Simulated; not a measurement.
# Si4Y2, a composed functional: a self-consistent calculation at fixed positions

Program: an electronic-structure code (development build), plane waves with its own PAW datasets. The cell is a known structure type with other elements put in, at an estimated volume. It was generated, and needn't be a real material.

## Input

Lengths are in Å, energies in eV and positions fractional. Keys for the starting density, mixing and convergence are left out.

```yaml
crystal:
  lattice:
    - [0.0, 3.949651, 0.0]
    - [3.949651, 0.0, 0.0]
    - [1.974825, 1.974825, -6.516095]
  atoms:
    - { symbol: Si, position: [0.4167, 0.4167, 0.1666] }
    - { symbol: Si, position: [0.1667, 0.6667, 0.6666] }
    - { symbol: Si, position: [0.3333, 0.8333, 0.3334] }
    - { symbol: Si, position: [0.5833, 0.5833, 0.8334] }
    - { symbol: "Y", position: [0.0, 0.0, 0.0] }
    - { symbol: "Y", position: [0.75, 0.25, 0.5] }
kpoints:
  mp_grid: { grid: [5, 5, 3], shift: [0.0, 0.0, 0.5] }
magnetization:
  spin_polarized: false
scf:
  occupations: { method: cold, width: 0.1125 }
  lower_state_search: "off"
hamiltonian:
  pseudopotentials: { kind: paw }
  xc: { exchange: r2scan, correlation: pbe }
basis:
  ecutwfc: 500
```

## Result

- Free energy: -10278.0581 eV per cell, -1713.0097 eV per atom (its zero depends on the PAW datasets)
- Energy extrapolated to zero smearing: -10278.0596 eV per cell
- Valence electrons: 38
- k-points at the start of the run: 24
- Spin: not polarised

Electrons near each atom are the smooth valence density's integral over a sphere (radii in Å: Si 1.40, Y 1.40). The spheres may overlap, only waves up to 11 Å⁻¹ are summed, and the values aren't ionic charges.

| Atom | Electrons |
|---|---|
| Si 1 | 4.02 |
| Si 2 | 4.02 |
| Si 3 | 4.02 |
| Si 4 | 4.02 |
| Y 5 | 9.04 |
| Y 6 | 9.04 |

Long-wave Fourier components of the smooth valence density, as its integral over the cell times exp(-iG·r), in electrons:

| h k l | d, Å | Re | Im |
|---|---|---|---|
| 0 1 0 | 3.780 | 3.47 | -3.47 |
| 0 1 1 | 3.780 | 3.46 | 3.46 |
| 1 0 0 | 3.780 | 3.47 | 3.47 |
| 1 0 1 | 3.780 | 3.46 | -3.46 |
| 0 0 2 | 3.258 | 8.73 | 0.00 |
| 0 1 2 | 2.922 | 5.04 | -5.04 |
| 0 1 -1 | 2.922 | 5.05 | 5.05 |
| 1 0 2 | 2.922 | 5.04 | 5.04 |
| 1 0 -1 | 2.922 | 5.05 | -5.05 |
| 1 1 0 | 2.567 | 9.78 | 0.00 |
| 1 1 2 | 2.567 | 9.78 | 0.00 |
| 1 -1 1 | 2.567 | 9.80 | 0.00 |
| 1 -1 -1 | 2.567 | 9.80 | 0.00 |
| 0 1 3 | 2.175 | 3.62 | 3.62 |

This state isn't known to be the ground state.
